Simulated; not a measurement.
# Hf6P2Cl6, r2SCAN: a self-consistent calculation at fixed positions

Program: an electronic-structure code (development build), plane waves with its own PAW datasets. The cell is disordered. It was generated, and needn't be a real material.

## Input

Lengths are in Å, energies in eV and positions fractional. Keys for the starting density, mixing and convergence are left out.

```yaml
crystal:
  lattice:
    - [7.99006, 0.835529, 0.464811]
    - [0.283203, 7.800649, -0.486485]
    - [-0.974648, 1.035705, 5.607506]
  atoms:
    - { symbol: Hf, position: [0.881776, 0.615084, 0.523499] }
    - { symbol: Hf, position: [0.087098, 0.029094, 0.076554] }
    - { symbol: Hf, position: [0.272033, 0.304192, 0.59883] }
    - { symbol: Hf, position: [0.622677, 0.127431, 0.041087] }
    - { symbol: Hf, position: [0.457024, 0.660929, 0.495756] }
    - { symbol: Hf, position: [0.871381, 0.181208, 0.537442] }
    - { symbol: P, position: [0.659262, 0.913319, 0.659725] }
    - { symbol: P, position: [0.752774, 0.449489, 0.124509] }
    - { symbol: Cl, position: [0.856999, 0.740439, 0.995454] }
    - { symbol: Cl, position: [0.152134, 0.771674, 0.717543] }
    - { symbol: Cl, position: [0.144344, 0.655942, 0.207605] }
    - { symbol: Cl, position: [0.054202, 0.403979, 0.061293] }
    - { symbol: Cl, position: [0.368218, 0.947606, 0.78778] }
    - { symbol: Cl, position: [0.545406, 0.707333, 0.01252] }
kpoints:
  mp_grid: { grid: [3, 3, 3], shift: [0.0, 0.5, 0.0] }
magnetization:
  spin_polarized: false
scf:
  occupations: { method: cold, width: 0.0647 }
  lower_state_search: "off"
hamiltonian:
  pseudopotentials: { kind: paw }
  xc: r2scan
basis:
  ecutwfc: 500
```

## Result

- Free energy: -102409.8305 eV per cell, -7314.9879 eV per atom (its zero depends on the PAW datasets)
- Energy extrapolated to zero smearing: -102409.8311 eV per cell
- Valence electrons: 208
- k-points at the start of the run: 14
- Spin: not polarised

Electrons near each atom are the smooth valence density's integral over a sphere (radii in Å: Hf 1.40, P 1.39, Cl 1.28). The spheres may overlap, only waves up to 11 Å⁻¹ are summed, and the values aren't ionic charges.

| Atom | Electrons |
|---|---|
| Hf 1 | 23.56 |
| Hf 2 | 23.51 |
| Hf 3 | 23.52 |
| Hf 4 | 23.52 |
| Hf 5 | 23.55 |
| Hf 6 | 23.57 |
| P 7 | 4.37 |
| P 8 | 4.29 |
| Cl 9 | 6.35 |
| Cl 10 | 6.29 |
| Cl 11 | 6.31 |
| Cl 12 | 6.26 |
| Cl 13 | 6.38 |
| Cl 14 | 6.33 |

Long-wave Fourier components of the smooth valence density, as its integral over the cell times exp(-iG·r), in electrons:

| h k l | d, Å | Re | Im |
|---|---|---|---|
| 1 0 0 | 7.924 | 16.1 | 5.58 |
| 0 1 0 | 7.686 | 7.29 | -6.93 |
| 1 1 0 | 5.977 | 4.46 | -8.25 |
| 0 0 1 | 5.714 | -24.6 | 8.86 |
| 1 -1 0 | 5.150 | 4.31 | 14.7 |
| 1 0 -1 | 4.896 | -11.0 | 8.32 |
| 0 1 1 | 4.891 | 52.1 | -11.8 |
| 1 0 1 | 4.411 | 5.83 | -4.66 |
| 0 1 -1 | 4.331 | 43.6 | -5.30 |
| 1 1 1 | 4.163 | 4.66 | -2.13 |
| 1 -1 -1 | 4.162 | -10.1 | -31.8 |
| 1 1 -1 | 4.098 | 10.2 | 31.5 |
| 2 0 0 | 3.962 | 8.00 | 10.2 |
| 0 2 0 | 3.843 | -22.4 | -61.8 |

This state isn't known to be the ground state.
